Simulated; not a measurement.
# ZrRb2Cl6, PBE: a self-consistent calculation at fixed positions

Program: an electronic-structure code (development build), plane waves with its own PAW datasets. The cell is strained, with displaced atoms. It was generated, and needn't be a real material.

## Input

Lengths are in Å, energies in eV and positions fractional. Keys for the starting density, mixing and convergence are left out.

```yaml
crystal:
  lattice:
    - [-0.029592, 5.08309, 5.039347]
    - [5.049712, -0.019463, 5.029218]
    - [5.01043, 5.033678, 0.019819]
  atoms:
    - { symbol: Zr, position: [0.98034, 0.99741, 0.988693] }
    - { symbol: Rb, position: [0.266119, 0.218124, 0.248323] }
    - { symbol: Rb, position: [0.757684, 0.753786, 0.738968] }
    - { symbol: Cl, position: [0.742191, 0.239894, 0.248158] }
    - { symbol: Cl, position: [0.251889, 0.7765, 0.215538] }
    - { symbol: Cl, position: [0.23318, 0.777788, 0.749143] }
    - { symbol: Cl, position: [0.773461, 0.239064, 0.742505] }
    - { symbol: Cl, position: [0.193447, 0.271763, 0.768839] }
    - { symbol: Cl, position: [0.766036, 0.717603, 0.260291] }
kpoints:
  mp_grid: { grid: [3, 3, 3], shift: [0.0, 0.0, 0.0] }
magnetization:
  spin_polarized: false
scf:
  occupations: { method: fermi_dirac }
  lower_state_search: "off"
hamiltonian:
  pseudopotentials: { kind: paw }
  xc: pbe
basis:
  ecutwfc: 420
```

## Result

- Free energy: -17212.8001 eV per cell, -1912.5333 eV per atom (its zero depends on the PAW datasets)
- Energy extrapolated to zero smearing: -17212.8001 eV per cell
- Valence electrons: 72
- k-points at the start of the run: 14
- Spin: not polarised

Electrons near each atom are the smooth valence density's integral over a sphere (radii in Å: Zr 1.40, Rb 1.40, Cl 1.28). The spheres may overlap, only waves up to 11 Å⁻¹ are summed, and the values aren't ionic charges.

| Atom | Electrons |
|---|---|
| Zr 1 | 10.14 |
| Rb 2 | 7.44 |
| Rb 3 | 7.44 |
| Cl 4 | 6.24 |
| Cl 5 | 6.24 |
| Cl 6 | 6.30 |
| Cl 7 | 6.31 |
| Cl 8 | 6.26 |
| Cl 9 | 6.24 |

Long-wave Fourier components of the smooth valence density, as the integral over the cell of the density times exp(-iG·r), in electrons:

| h k l | d, Å | Re | Im |
|---|---|---|---|
| 1 0 0 | 5.860 | 12.8 | 1.44 |
| 0 1 0 | 5.845 | 11.8 | 0.06 |
| 1 1 1 | 5.815 | 10.3 | 1.80 |
| 0 0 1 | 5.785 | 10.3 | 0.64 |
| 1 0 1 | 5.068 | 6.72 | 2.96 |
| 0 1 1 | 5.045 | 6.89 | -0.08 |
| 1 1 0 | 5.024 | 6.87 | -1.91 |
| 1 -1 0 | 3.600 | 7.72 | -1.02 |
| 2 1 1 | 3.579 | 8.39 | 2.04 |
| 1 2 1 | 3.563 | 8.12 | 1.91 |
| 0 1 -1 | 3.557 | 8.51 | -0.01 |
| 1 0 -1 | 3.556 | 8.53 | -5.06 |
| 1 1 2 | 3.551 | 8.12 | 1.20 |
| 2 0 1 | 3.068 | 8.10 | 2.45 |

This state isn't known to be the ground state.
